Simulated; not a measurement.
# W2O4, PBEsol +U with spin-orbit coupling: a self-consistent calculation at fixed positions

Program: an electronic-structure code (development build), plane waves with its own PAW datasets. The cell is a known structure type with other elements put in, at an estimated volume. It was generated, and needn't be a real material.

## Input

Lengths are in Å, energies in eV and positions fractional. Keys for the starting density, mixing and convergence are left out.

```yaml
crystal:
  lattice:
    - [4.64931411, 0.0, 0.0]
    - [0.0, 4.64931411, 0.0]
    - [0.0, 0.0, 3.05623442]
  atoms:
    - { symbol: W, position: [0.0, 0.0, 0.0] }
    - { symbol: W, position: [0.5, 0.5, 0.5] }
    - { symbol: O, position: [0.304, 0.304, 0.0] }
    - { symbol: O, position: [0.696, 0.696, 0.0] }
    - { symbol: O, position: [0.804, 0.196, 0.5] }
    - { symbol: O, position: [0.196, 0.804, 0.5] }
kpoints:
  mp_grid: { grid: [4, 4, 6], shift: [0.0, 0.0, 0.0] }
magnetization:
  noncollinear: true
  spin_orbit: true
scf:
  occupations: { method: fermi_dirac, width: 0.0564 }
hamiltonian:
  pseudopotentials: { kind: paw_fr }
  xc: pbesol
  hubbard:
    projectors: all-electron-ortho-atomic
    sites: [{ species: W, l: d, u_eff: 3.61 }]
basis:
  ecutwfc: 420
```

## Result

- Free energy: -22797.0289 eV per cell, -3799.5048 eV per atom (its zero depends on the PAW datasets)
- Energy extrapolated to zero smearing: -22797.0278 eV per cell
- Valence electrons: 52
- k-points at the start of the run: 24
- Spin: spinor wavefunctions, with every site's spin moment under 0.01 μB

Electrons near each atom are the smooth valence density's integral over a sphere (radii in Å: W 1.40, O 0.95). The spheres may overlap, only waves up to 11 Å⁻¹ are summed, and the values aren't ionic charges.

| Atom | Electrons |
|---|---|
| W 1 | 13.07 |
| W 2 | 13.07 |
| O 3 | 5.86 |
| O 4 | 5.86 |
| O 5 | 5.86 |
| O 6 | 5.86 |

Eigenvalues of the Hubbard occupation matrices (spin and orbital together):

- W 1 5d: 0.20 0.20 0.28 0.28 0.32 0.32 0.34 0.34 0.91 0.91
- W 2 5d: 0.20 0.20 0.28 0.28 0.32 0.32 0.34 0.34 0.91 0.91

Long-wave Fourier components of the smooth valence density, as its integral over the cell times exp(-iG·r), in electrons:

| h k l | d, Å | Re | Im |
|---|---|---|---|
| 1 1 0 | 3.288 | 17.9 | 0.00 |
| 1 -1 0 | 3.288 | 17.9 | 0.00 |
| 0 1 1 | 2.554 | 6.67 | 0.00 |
| 0 1 -1 | 2.554 | 6.67 | 0.00 |
| 1 0 1 | 2.554 | 6.67 | 0.00 |
| 1 0 -1 | 2.554 | 6.67 | 0.00 |
| 0 2 0 | 2.325 | -0.89 | 0.00 |
| 2 0 0 | 2.325 | -0.89 | 0.00 |
| 1 1 1 | 2.238 | -12.3 | 0.00 |
| 1 1 -1 | 2.238 | -12.3 | 0.00 |
| 1 -1 1 | 2.238 | 12.3 | 0.00 |
| 1 -1 -1 | 2.238 | 12.3 | 0.00 |
| 1 2 0 | 2.079 | 7.79 | 0.00 |
| 1 -2 0 | 2.079 | -7.79 | 0.00 |

A later search on this cell and these settings reached a lower state, so the state above isn't the ground state.
